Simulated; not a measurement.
# S4PHgCu2, PBE: a self-consistent calculation at fixed positions

Program: an electronic-structure code (development build), plane waves with its own PAW datasets. The cell is a known structure type with other elements put in, then strained and with its atoms displaced. It was generated, and needn't be a real material.

## Input

Lengths are in Å, energies in eV and positions fractional. Keys for the starting density, mixing and convergence are left out.

```yaml
crystal:
  lattice:
    - [0.016074, 5.55125, -0.043533]
    - [5.561584, 0.016074, -0.027462]
    - [2.815209, 2.82548, -5.365035]
  atoms:
    - { symbol: S, position: [0.400943, 0.390492, 0.729009] }
    - { symbol: S, position: [0.580419, 0.188284, 0.262145] }
    - { symbol: S, position: [0.856336, 0.846573, 0.729007] }
    - { symbol: S, position: [0.184514, 0.615312, 0.249507] }
    - { symbol: P, position: [0.483888, 0.481053, 0.003035] }
    - { symbol: Hg, position: [0.002679, 0.990663, 0.014644] }
    - { symbol: Cu, position: [0.787554, 0.255439, 0.462523] }
    - { symbol: Cu, position: [0.233354, 0.737766, 0.512524] }
kpoints:
  mp_grid: { grid: [4, 4, 4], shift: [0.0, 0.0, 0.5] }
magnetization:
  spin_polarized: false
scf:
  occupations: { method: fermi_dirac }
  lower_state_search: "off"
hamiltonian:
  pseudopotentials: { kind: paw }
  xc: pbe
basis:
  ecutwfc: 420
```

## Result

- Free energy: -31428.1942 eV per cell, -3928.5243 eV per atom (its zero depends on the PAW datasets)
- Energy extrapolated to zero smearing: -31428.1508 eV per cell
- Valence electrons: 87
- k-points at the start of the run: 32
- Spin: not polarised

Electrons near each atom are the smooth valence density's integral over a sphere (radii in Å: S 1.32, P 1.39, Hg 1.40, Cu 1.40). The spheres may overlap, only waves up to 11 Å⁻¹ are summed, and the values aren't ionic charges.

| Atom | Electrons |
|---|---|
| S 1 | 5.36 |
| S 2 | 5.49 |
| S 3 | 5.35 |
| S 4 | 5.47 |
| P 5 | 4.82 |
| Hg 6 | 18.55 |
| Cu 7 | 18.55 |
| Cu 8 | 18.68 |

Long-wave Fourier components of the smooth valence density, as its integral over the cell times exp(-iG·r), in electrons:

| h k l | d, Å | Re | Im |
|---|---|---|---|
| 0 0 1 | 5.329 | -15.2 | -4.31 |
| 1 0 1 | 4.955 | 10.3 | -1.10 |
| 0 1 1 | 4.950 | 7.84 | -0.25 |
| 0 1 0 | 4.911 | 8.79 | 0.19 |
| 1 0 0 | 4.892 | 16.0 | -1.98 |
| 1 1 1 | 3.940 | -14.6 | -4.24 |
| 1 -1 0 | 3.918 | -13.2 | 0.37 |
| 1 1 2 | 3.196 | 44.3 | -9.00 |
| 1 -1 1 | 3.163 | 43.5 | 8.05 |
| 1 -1 -1 | 3.150 | 42.6 | -14.6 |
| 1 1 0 | 3.141 | 44.7 | 10.5 |
| 1 0 2 | 3.014 | 8.19 | -2.56 |
| 0 1 2 | 3.007 | 20.2 | 0.12 |
| 0 1 -1 | 2.981 | 18.0 | 0.96 |

This state isn't known to be the ground state.
